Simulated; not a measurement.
# K2OsBr6, PBEsol: a self-consistent calculation at fixed positions

Program: an electronic-structure code (development build), plane waves with its own PAW datasets. The cell is strained, with displaced atoms. It was generated, and needn't be a real material.

## Input

Lengths are in Å, energies in eV and positions fractional. Keys for the starting density, mixing and convergence are left out.

```yaml
crystal:
  lattice:
    - [-0.167988, 5.221719, 5.150917]
    - [4.928583, 0.013115, 4.969813]
    - [4.993426, 5.10546, -0.051728]
  atoms:
    - { symbol: K, position: [0.247702, 0.256745, 0.275323] }
    - { symbol: K, position: [0.731539, 0.727825, 0.759095] }
    - { symbol: Os, position: [0.028773, 0.963006, 0.036638] }
    - { symbol: Br, position: [0.67417, 0.261995, 0.295761] }
    - { symbol: Br, position: [0.23823, 0.737211, 0.251793] }
    - { symbol: Br, position: [0.253093, 0.753119, 0.750372] }
    - { symbol: Br, position: [0.763939, 0.212462, 0.762298] }
    - { symbol: Br, position: [0.239587, 0.223268, 0.78853] }
    - { symbol: Br, position: [0.773225, 0.761248, 0.267021] }
kpoints:
  mp_grid: { grid: [3, 3, 3], shift: [0.5, 0.5, 0.5] }
magnetization:
  spin_polarized: false
scf:
  occupations: { method: gaussian, width: 0.056 }
  lower_state_search: "off"
hamiltonian:
  pseudopotentials: { kind: paw }
  xc: pbesol
basis:
  ecutwfc: 420
```

## Result

- Free energy: -30707.9247 eV per cell, -3411.9916 eV per atom (its zero depends on the PAW datasets)
- Energy extrapolated to zero smearing: -30707.9126 eV per cell
- Valence electrons: 76
- k-points at the start of the run: 14
- Spin: not polarised

Electrons near each atom are the smooth valence density's integral over a sphere (radii in Å: K 1.40, Os 1.40, Br 1.40). The spheres may overlap, only waves up to 11 Å⁻¹ are summed, and the values aren't ionic charges.

| Atom | Electrons |
|---|---|
| K 1 | 7.80 |
| K 2 | 7.80 |
| Os 3 | 14.97 |
| Br 4 | 6.00 |
| Br 5 | 6.36 |
| Br 6 | 6.06 |
| Br 7 | 6.03 |
| Br 8 | 6.15 |
| Br 9 | 6.20 |

Long-wave Fourier components of the smooth valence density, as its integral over the cell times exp(-iG·r), in electrons:

| h k l | d, Å | Re | Im |
|---|---|---|---|
| 1 0 0 | 6.063 | 12.1 | -2.99 |
| 0 0 1 | 5.884 | 12.0 | -2.84 |
| 1 1 1 | 5.800 | 19.0 | -2.48 |
| 0 1 0 | 5.781 | 13.6 | 3.06 |
| 1 0 1 | 5.155 | 7.97 | -5.39 |
| 1 1 0 | 5.081 | 9.12 | 2.38 |
| 0 1 1 | 5.040 | 9.32 | 2.72 |
| 2 1 1 | 3.664 | 13.4 | -0.31 |
| 1 0 -1 | 3.663 | 15.6 | -0.86 |
| 1 -1 0 | 3.639 | 14.3 | -5.61 |
| 0 1 -1 | 3.575 | 13.6 | 4.08 |
| 1 1 2 | 3.570 | 12.7 | -7.46 |
| 1 2 1 | 3.499 | 13.9 | 3.95 |
| 2 0 1 | 3.150 | 7.03 | -6.09 |

This state isn't known to be the ground state.
